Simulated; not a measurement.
# Cu2Na2Sb2, HSE06: a self-consistent calculation at fixed positions

Program: an electronic-structure code (development build), plane waves with its own PAW datasets. The cell is a known structure type with other elements put in, then strained and with its atoms displaced. It was generated, and needn't be a real material.

## Input

Lengths are in Å, energies in eV and positions fractional. Keys for the starting density, mixing and convergence are left out.

```yaml
crystal:
  lattice:
    - [4.596136, 0.032416, -0.058321]
    - [0.032416, 4.618311, 0.010029]
    - [-0.09576, 0.016468, 7.589254]
  atoms:
    - { symbol: Cu, position: [0.014623, 0.974623, 0.994769] }
    - { symbol: Cu, position: [0.504381, 0.481966, 0.99859] }
    - { symbol: Na, position: [0.490186, 0.993342, 0.650226] }
    - { symbol: Na, position: [0.017343, 0.456194, 0.36041] }
    - { symbol: Sb, position: [0.515032, 0.012574, 0.224653] }
    - { symbol: Sb, position: [0.003932, 0.460536, 0.80051] }
kpoints:
  mp_grid: { grid: [2, 2, 1], shift: [0, 0, 0] }
magnetization:
  spin_polarized: false
scf:
  occupations: { method: fermi_dirac }
hamiltonian:
  pseudopotentials: { kind: paw }
  xc: hse06
basis:
  ecutwfc: 420
```

## Result

The hybrid ran on the mesh above. Its free energy and density were then corrected to a 4×4×3 mesh, by adding the change that a PBE run showed between the two meshes.

- Free energy: -29199.8998 eV per cell, -4866.6500 eV per atom (its zero depends on the PAW datasets)
- Valence electrons: 86
- k-points at the start of the run: 4
- Spin: not polarised

Electrons near each atom are the smooth valence density's integral over a sphere (radii in Å: Cu 1.40, Na 1.40, Sb 1.40). The spheres may overlap, only waves up to 11 Å⁻¹ are summed, and the values aren't ionic charges.

| Atom | Electrons |
|---|---|
| Cu 1 | 18.27 |
| Cu 2 | 18.28 |
| Na 3 | 8.18 |
| Na 4 | 8.20 |
| Sb 5 | 12.99 |
| Sb 6 | 13.08 |

Long-wave Fourier components of the smooth valence density, as its integral over the cell times exp(-iG·r), in electrons:

| h k l | d, Å | Re | Im |
|---|---|---|---|
| 0 0 1 | 7.587 | 32.4 | 0.59 |
| 0 1 0 | 4.618 | 0.49 | -4.81 |
| 1 0 0 | 4.595 | -0.04 | -1.55 |
| 1 0 -1 | 3.975 | 0.17 | -10.0 |
| 0 1 1 | 3.953 | -1.62 | -7.97 |
| 0 1 -1 | 3.937 | -1.28 | 9.67 |
| 1 0 1 | 3.887 | 2.26 | 9.41 |
| 0 0 2 | 3.794 | 9.80 | 4.54 |
| 1 1 0 | 3.280 | -2.01 | 0.01 |
| 1 -1 0 | 3.234 | -2.08 | -0.77 |
| 1 1 -1 | 3.027 | 30.2 | 2.29 |
| 1 -1 -1 | 2.998 | 32.3 | -7.01 |
| 1 1 1 | 2.995 | 36.1 | 3.67 |
| 1 0 -2 | 2.962 | 1.20 | -22.5 |

This state isn't known to be the ground state.
